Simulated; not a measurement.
# Hf2RuO4, r2SCAN: a self-consistent calculation at fixed positions

Program: an electronic-structure code (development build), plane waves with its own PAW datasets. The cell is a known structure type with other elements put in, at an estimated volume. It was generated, and needn't be a real material.

## Input

Lengths are in Å, energies in eV and positions fractional. Keys for the starting density, mixing and convergence are left out.

```yaml
crystal:
  lattice:
    - [0.0, 3.56469817, 0.0]
    - [3.56469817, 0.0, 0.0]
    - [1.78234908, 1.78234908, -5.84846329]
  atoms:
    - { symbol: Hf, position: [0.3538, 0.3538, 0.2924] }
    - { symbol: Hf, position: [0.6462, 0.6462, 0.7076] }
    - { symbol: Ru, position: [0.0, 0.0, 0.0] }
    - { symbol: O, position: [0.5, 0.0, 0.0] }
    - { symbol: O, position: [0.0, 0.5, 0.0] }
    - { symbol: O, position: [0.163, 0.163, 0.674] }
    - { symbol: O, position: [0.837, 0.837, 0.326] }
kpoints:
  mp_grid: { grid: [5, 5, 3], shift: [0.5, 0.5, 0.5] }
magnetization:
  spin_polarized: false
scf:
  occupations: { method: gaussian, width: 0.0181 }
  lower_state_search: "off"
hamiltonian:
  pseudopotentials: { kind: paw }
  xc: r2scan
basis:
  ecutwfc: 500
```

## Result

- Free energy: -39628.3619 eV per cell, -5661.1946 eV per atom (its zero depends on the PAW datasets)
- Energy extrapolated to zero smearing: -39628.3615 eV per cell
- Valence electrons: 92
- k-points at the start of the run: 24
- Spin: not polarised

Electrons near each atom are the smooth valence density's integral over a sphere (radii in Å: Hf 1.40, Ru 1.40, O 0.95). The spheres may overlap, only waves up to 11 Å⁻¹ are summed, and the values aren't ionic charges.

| Atom | Electrons |
|---|---|
| Hf 1 | 23.84 |
| Hf 2 | 23.84 |
| Ru 3 | 17.97 |
| O 4 | 6.10 |
| O 5 | 6.10 |
| O 6 | 5.78 |
| O 7 | 5.78 |

Long-wave Fourier components of the smooth valence density, as its integral over the cell times exp(-iG·r), in electrons:

| h k l | d, Å | Re | Im |
|---|---|---|---|
| 0 0 1 | 5.848 | 7.70 | 0.00 |
| 0 1 0 | 3.410 | -7.05 | 0.00 |
| 0 1 1 | 3.410 | -7.05 | 0.00 |
| 1 0 0 | 3.410 | -7.05 | 0.00 |
| 1 0 1 | 3.410 | -7.05 | 0.00 |
| 0 0 2 | 2.924 | -16.1 | 0.00 |
| 0 1 2 | 2.631 | 29.7 | 0.00 |
| 0 1 -1 | 2.631 | 29.7 | 0.00 |
| 1 0 2 | 2.631 | 29.7 | 0.00 |
| 1 0 -1 | 2.631 | 29.7 | 0.00 |
| 1 -1 0 | 2.521 | 38.5 | 0.00 |
| 1 1 1 | 2.521 | 38.5 | 0.00 |
| 1 -1 1 | 2.315 | -10.7 | 0.00 |
| 1 -1 -1 | 2.315 | -10.7 | 0.00 |

This state isn't known to be the ground state.
